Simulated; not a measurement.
# Cd2O2, B3LYP5: a self-consistent calculation at fixed positions

Program: an electronic-structure code (development build), plane waves with its own PAW datasets. The cell is a known structure type with other elements put in, at an estimated volume. It was generated, and needn't be a real material.

## Input

Lengths are in Å, energies in eV and positions fractional. Keys for the starting density, mixing and convergence are left out.

```yaml
crystal:
  lattice:
    - [3.385468, 0.0, 0.0]
    - [-1.692734, 2.931905, 0.0]
    - [0.0, 0.0, 5.496052]
  atoms:
    - { symbol: Cd, position: [0.66667, 0.33333, 0.0] }
    - { symbol: Cd, position: [0.33334, 0.66667, 0.5] }
    - { symbol: O, position: [0.66667, 0.33333, 0.378] }
    - { symbol: O, position: [0.33334, 0.66667, 0.878] }
kpoints:
  mp_grid: { grid: [4, 4, 2], shift: [0, 0, 0] }
magnetization:
  spin_polarized: false
scf:
  occupations: { method: fermi_dirac }
hamiltonian:
  pseudopotentials: { kind: paw }
  xc: b3lyp5
basis:
  ecutwfc: 420
```

## Result

The hybrid ran on the mesh above. Its free energy and density were then corrected to a 6×6×4 mesh, by adding the change that a BLYP run showed between the two meshes.

- Free energy: -17661.3959 eV per cell, -4415.3490 eV per atom (its zero depends on the PAW datasets)
- Valence electrons: 52
- k-points at the start of the run: 8
- Spin: not polarised

Electrons near each atom are the smooth valence density's integral over a sphere (radii in Å: Cd 1.40, O 0.95). The spheres may overlap, only waves up to 11 Å⁻¹ are summed, and the values aren't ionic charges.

| Atom | Electrons |
|---|---|
| Cd 1 | 19.20 |
| Cd 2 | 19.20 |
| O 3 | 5.80 |
| O 4 | 5.80 |

Long-wave Fourier components of the smooth valence density, as its integral over the cell times exp(-iG·r), in electrons:

| h k l | d, Å | Re | Im |
|---|---|---|---|
| 0 1 0 | 2.932 | -17.8 | 0.00 |
| 1 0 0 | 2.932 | -17.8 | 0.00 |
| 1 -1 0 | 2.932 | -17.8 | 0.00 |
| 0 0 2 | 2.748 | 25.7 | 8.63 |
| 0 1 1 | 2.587 | -4.92 | -15.9 |
| 0 1 -1 | 2.587 | 4.92 | -15.9 |
| 1 0 1 | 2.587 | 4.92 | 15.9 |
| 1 0 -1 | 2.587 | -4.92 | 15.9 |
| 1 -1 1 | 2.587 | -4.92 | -15.9 |
| 1 -1 -1 | 2.587 | 4.92 | -15.9 |
| 0 1 2 | 2.005 | -9.49 | -3.03 |
| 0 1 -2 | 2.005 | -9.49 | 3.03 |
| 1 0 2 | 2.005 | -9.49 | -3.03 |
| 1 0 -2 | 2.005 | -9.49 | 3.03 |

This state isn't known to be the ground state.
